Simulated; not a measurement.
# Cs3Hg8Mn3Ag, PBE: a self-consistent calculation at fixed positions

Program: an electronic-structure code (development build), plane waves with its own PAW datasets. The cell is a crystal's, with a point defect. It was generated, and needn't be a real material.

## Input

Lengths are in Å, energies in eV and positions fractional. Keys for the starting density, mixing and convergence are left out.

```yaml
crystal:
  lattice:
    - [3.663398, 6.274146, 0.21658]
    - [-3.614115, 6.245692, 0.207514]
    - [-0.005104, -3.867445, 8.752929]
  atoms:
    - { symbol: Cs, position: [0.250648, 0.204172, 0.653591] }
    - { symbol: Cs, position: [0.803131, 0.789264, 0.351007] }
    - { symbol: Hg, position: [0.718043, 0.236911, 0.676163] }
    - { symbol: Hg, position: [0.720234, 0.703483, 0.67935] }
    - { symbol: Hg, position: [0.226262, 0.699755, 0.670503] }
    - { symbol: Hg, position: [0.286969, 0.762597, 0.315895] }
    - { symbol: Hg, position: [0.755272, 0.287345, 0.330964] }
    - { symbol: Hg, position: [0.272813, 0.281615, 0.328785] }
    - { symbol: Cs, position: [0.993826, 0.003778, 0.004529] }
    - { symbol: Mn, position: [0.391999, 0.3757, 0.138577] }
    - { symbol: Mn, position: [0.608661, 0.623083, 0.841956] }
    - { symbol: Mn, position: [0.526644, 0.484107, 0.50678] }
    - { symbol: Hg, position: [0.522795, 0.461743, 0.001321] }
    - { symbol: Hg, position: [0.998422, 0.487092, 0.011035] }
    - { symbol: Ag, position: [0.514949, 0.990291, 0.99684] }
kpoints:
  mp_grid: { grid: [3, 3, 2], shift: [0.0, 0.5, 0.5] }
magnetization:
  spin_polarized: false
scf:
  occupations: { method: fermi_dirac }
  lower_state_search: "off"
hamiltonian:
  pseudopotentials: { kind: paw }
  xc: pbe
basis:
  ecutwfc: 420
```

## Result

- Free energy: -146798.1593 eV per cell, -9786.5440 eV per atom (its zero depends on the PAW datasets)
- Energy extrapolated to zero smearing: -146797.8194 eV per cell
- Valence electrons: 251
- k-points at the start of the run: 9
- Spin: not polarised

Electrons near each atom are the smooth valence density's integral over a sphere (radii in Å: Cs 1.40, Hg 1.40, Mn 1.40, Ag 1.40). The spheres may overlap, only waves up to 11 Å⁻¹ are summed, and the values aren't ionic charges.

| Atom | Electrons |
|---|---|
| Cs 1 | 6.72 |
| Cs 2 | 6.72 |
| Hg 3 | 18.70 |
| Hg 4 | 18.76 |
| Hg 5 | 18.62 |
| Hg 6 | 18.61 |
| Hg 7 | 18.72 |
| Hg 8 | 18.60 |
| Cs 9 | 6.73 |
| Mn 10 | 14.88 |
| Mn 11 | 14.80 |
| Mn 12 | 14.78 |
| Hg 13 | 18.83 |
| Hg 14 | 18.65 |
| Ag 15 | 18.11 |

Long-wave Fourier components of the smooth valence density, as its integral over the cell times exp(-iG·r), in electrons:

| h k l | d, Å | Re | Im |
|---|---|---|---|
| 0 0 1 | 8.879 | 6.00 | 0.59 |
| 1 0 0 | 6.191 | -52.9 | 6.70 |
| 0 1 0 | 6.146 | -55.8 | -6.91 |
| 1 1 -1 | 5.994 | -48.9 | 1.31 |
| 1 1 0 | 5.811 | 28.3 | 2.12 |
| 1 0 -1 | 5.624 | 28.0 | 4.24 |
| 0 1 -1 | 5.602 | 29.2 | -0.12 |
| 1 0 1 | 4.665 | -39.9 | -1.53 |
| 0 1 1 | 4.640 | -35.6 | -4.38 |
| 0 0 2 | 4.439 | -1.50 | -3.90 |
| 1 1 -2 | 4.409 | -39.4 | 4.26 |
| 1 1 1 | 4.198 | -13.6 | 1.06 |
| 1 0 -2 | 4.000 | -10.1 | 5.27 |
| 0 1 -2 | 3.996 | -10.9 | -15.0 |

This state isn't known to be the ground state.
